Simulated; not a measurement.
# Sn2Ni2Co, r2SCAN with spin-orbit coupling: a self-consistent calculation at fixed positions

Program: an electronic-structure code (development build), plane waves with its own PAW datasets. The cell is a crystal's, with a point defect. It was generated, and needn't be a real material.

## Input

Lengths are in Å, energies in eV and positions fractional. Keys for the starting density, mixing and convergence are left out.

```yaml
crystal:
  lattice:
    - [1.982644, 3.437696, 0.04512]
    - [-1.996303, 3.445582, 0.026062]
    - [0.02409, 0.05195, 5.007569]
  atoms:
    - { symbol: Sn, position: [0.35135, 0.319151, 0.239453] }
    - { symbol: Sn, position: [0.663652, 0.618541, 0.749751] }
    - { symbol: Ni, position: [0.32797, 0.329874, 0.737105], spin: 2, spin_axis: [0.00481, 0.01037, 0.99993] }
    - { symbol: Ni, position: [0.677375, 0.624407, 0.234943], spin: 2, spin_axis: [0.00481, 0.01037, 0.99993] }
    - { symbol: Co, position: [0.968132, 0.005026, 0.481117], spin: 3, spin_axis: [0.00481, 0.01037, 0.99993] }
kpoints:
  mp_grid: { grid: [5, 5, 4], shift: [0.5, 0.0, 0.5] }
magnetization:
  noncollinear: true
  spin_orbit: true
scf:
  occupations: { method: fermi_dirac, width: 0.0907 }
hamiltonian:
  pseudopotentials: { kind: paw_fr }
  xc: r2scan
basis:
  ecutwfc: 500
```

## Result

- Free energy: -28871.8385 eV per cell, -5774.3677 eV per atom (its zero depends on the PAW datasets)
- Energy extrapolated to zero smearing: -28871.7917 eV per cell
- Valence electrons: 81
- k-points at the start of the run: 100
- Spin: spinor wavefunctions
- Total spin moment of the cell: about (0.0, 0.0, 0.8) μB

Electrons near each atom are the smooth valence density's integral over a sphere (radii in Å: Sn 1.40, Ni 1.38, Co 1.39). The spheres may overlap, only waves up to 11 Å⁻¹ are summed, and the values aren't ionic charges. The spin moments are the program's own, under a smooth weight round each atom that overlaps its neighbours', so an atom can show some of a neighbour's spin and they needn't add up to the total.

| Atom | Electrons | Spin moment (x, y, z), μB |
|---|---|---|
| Sn 1 | 12.96 | 0.00, 0.00, -0.01 |
| Sn 2 | 12.94 | 0.00, 0.00, -0.01 |
| Ni 3 | 18.47 | 0.00, 0.00, 0.02 |
| Ni 4 | 18.47 | 0.00, 0.00, 0.04 |
| Co 5 | 17.03 | 0.00, 0.01, 0.79 |

Long-wave Fourier components of the smooth valence density, as its integral over the cell times exp(-iG·r), in electrons:

| h k l | d, Å | Re | Im |
|---|---|---|---|
| 0 0 1 | 5.007 | -14.1 | -1.75 |
| 0 1 0 | 3.451 | -14.3 | -5.04 |
| 1 1 0 | 3.441 | -5.39 | -0.25 |
| 1 0 0 | 3.438 | -10.1 | 3.41 |
| 1 1 1 | 2.864 | -21.1 | -6.00 |
| 1 0 1 | 2.859 | -1.29 | -2.03 |
| 0 1 1 | 2.844 | -4.15 | 0.90 |
| 0 1 -1 | 2.839 | -21.3 | 2.66 |
| 1 0 -1 | 2.810 | -23.2 | 0.44 |
| 1 1 -1 | 2.809 | -2.94 | -1.37 |
| 0 0 2 | 2.503 | -27.0 | -2.59 |
| 1 1 2 | 2.045 | 21.8 | 7.48 |
| 1 0 2 | 2.042 | 24.1 | 5.83 |
| 0 1 2 | 2.028 | 27.4 | 7.57 |

This state isn't known to be the ground state.
